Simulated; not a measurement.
# LaTe, a composed functional: a self-consistent calculation at fixed positions

Program: an electronic-structure code (development build), plane waves with its own PAW datasets. The cell is a crystal's, with a point defect. It was generated, and needn't be a real material.

## Input

Lengths are in Å, energies in eV and positions fractional. Keys for the starting density, mixing and convergence are left out.

```yaml
crystal:
  lattice:
    - [-0.010583, 3.397728, 3.368967]
    - [3.337352, -0.023719, 3.382104]
    - [3.325624, 3.399136, -0.011991]
  atoms:
    - { symbol: La, position: [0.993734, 0.990875, 0.986091] }
    - { symbol: Te, position: [0.477224, 0.507548, 0.543257] }
kpoints:
  mp_grid: { grid: [3, 3, 3], shift: [0, 0, 0] }
magnetization:
  spin_polarized: false
scf:
  occupations: { method: fermi_dirac, width: 0.0381 }
hamiltonian:
  pseudopotentials: { kind: paw }
  xc:
    exchange: pbe
    correlation: pbe
    exx: { coeff: 0.177, omega: 0.176 }
basis:
  ecutwfc: 420
```

## Result

The hybrid ran on the mesh above. Its free energy and density were then corrected to a 5×5×5 mesh, by adding the change that a PBE run showed between the two meshes.

- Free energy: -13239.3923 eV per cell, -6619.6961 eV per atom (its zero depends on the PAW datasets)
- Valence electrons: 27
- k-points at the start of the run: 14
- Spin: not polarised

Electrons near each atom are the smooth valence density's integral over a sphere (radii in Å: La 1.40, Te 1.40). The spheres may overlap, only waves up to 11 Å⁻¹ are summed, and the values aren't ionic charges.

| Atom | Electrons |
|---|---|
| La 1 | 8.10 |
| Te 2 | 14.19 |

Long-wave Fourier components of the smooth valence density, as its integral over the cell times exp(-iG·r), in electrons:

| h k l | d, Å | Re | Im |
|---|---|---|---|
| 0 1 0 | 3.917 | -5.80 | 0.88 |
| 0 0 1 | 3.898 | -5.39 | 3.60 |
| 1 0 0 | 3.897 | -5.68 | -1.42 |
| 1 1 1 | 3.880 | -5.69 | 3.06 |
| 1 0 1 | 3.410 | 15.0 | -0.72 |
| 1 1 0 | 3.381 | 15.0 | 1.45 |
| 0 1 1 | 3.337 | 14.3 | -2.53 |
| 0 1 -1 | 2.410 | 9.87 | 1.61 |
| 1 -1 0 | 2.393 | 9.79 | 1.37 |
| 2 1 1 | 2.392 | 9.89 | 0.30 |
| 1 1 2 | 2.377 | 9.02 | -2.56 |
| 1 2 1 | 2.375 | 9.56 | -1.06 |
| 1 0 -1 | 2.375 | 9.16 | 2.87 |
| 1 -1 1 | 2.059 | -4.52 | 0.56 |

This state isn't known to be the ground state.
